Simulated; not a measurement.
# Co2Sb2S2, a composed functional: a self-consistent calculation at fixed positions

Program: an electronic-structure code (development build), plane waves with its own PAW datasets. The cell is strained, with displaced atoms. It was generated, and needn't be a real material.

## Input

Lengths are in Å, energies in eV and positions fractional. Keys for the starting density, mixing and convergence are left out.

```yaml
crystal:
  lattice:
    - [5.027203, 0.026642, -0.003147]
    - [0.031994, 5.901561, -0.015854]
    - [-0.00233, -0.009775, 3.671537]
  atoms:
    - { symbol: Co, position: [0.304442, 0.975919, 0.993215], spin: 3.0 }
    - { symbol: Co, position: [0.71082, 0.493512, 0.501753], spin: 3.0 }
    - { symbol: Sb, position: [0.047611, 0.369263, 0.029032], spin: 0.0 }
    - { symbol: Sb, position: [0.94518, 0.858106, 0.527638], spin: 0.0 }
    - { symbol: S, position: [0.467474, 0.63505, 0.963921], spin: 0.0 }
    - { symbol: S, position: [0.50555, 0.138438, 0.458209], spin: 0.0 }
kpoints:
  mp_grid: { grid: [4, 3, 5], shift: [0, 0, 0] }
magnetization:
  spin_polarized: true
scf:
  occupations: { method: fermi_dirac }
hamiltonian:
  pseudopotentials: { kind: paw }
  xc:
    exchange: pbe
    correlation: pbe
    exx: { coeff: 0.155, omega: 0.328 }
basis:
  ecutwfc: 420
```

## Result

- Free energy: -25029.7516 eV per cell, -4171.6253 eV per atom (its zero depends on the PAW datasets)
- Energy extrapolated to zero smearing: -25029.7301 eV per cell
- Valence electrons: 76
- k-points at the start of the run: 31
- Spin: collinear
- Total spin moment of the cell: about 0.4 μB

Electrons near each atom are the smooth valence density's integral over a sphere (radii in Å: Co 1.39, Sb 1.40, S 1.32). The spheres may overlap, only waves up to 11 Å⁻¹ are summed, and the values aren't ionic charges. The spin moments are the program's own, from other spheres that don't overlap.

| Atom | Electrons | Spin moment, μB |
|---|---|---|
| Co 1 | 17.03 | 0.71 |
| Co 2 | 16.99 | -0.20 |
| Sb 3 | 13.07 | 0.00 |
| Sb 4 | 13.08 | -0.05 |
| S 5 | 5.47 | -0.01 |
| S 6 | 5.39 | 0.01 |

Long-wave Fourier components of the smooth valence density, as its integral over the cell times exp(-iG·r), in electrons:

| h k l | d, Å | Re | Im |
|---|---|---|---|
| 0 1 0 | 5.901 | -0.91 | 2.23 |
| 1 0 0 | 5.027 | 5.25 | 0.21 |
| 1 1 0 | 3.847 | -3.72 | -22.0 |
| 1 -1 0 | 3.807 | -0.04 | -21.7 |
| 0 0 1 | 3.671 | -0.03 | 0.54 |
| 0 1 -1 | 3.125 | 13.9 | -8.68 |
| 0 1 1 | 3.110 | 6.93 | -5.42 |
| 1 0 -1 | 2.967 | -0.59 | -29.9 |
| 1 0 1 | 2.963 | -1.46 | -30.3 |
| 0 2 0 | 2.951 | 21.3 | 17.0 |
| 1 1 -1 | 2.662 | -11.3 | -16.6 |
| 1 1 1 | 2.650 | -12.7 | -11.8 |
| 1 -1 1 | 2.646 | -13.9 | 17.5 |
| 1 -1 -1 | 2.639 | -17.5 | 13.1 |

This state isn't known to be the ground state.
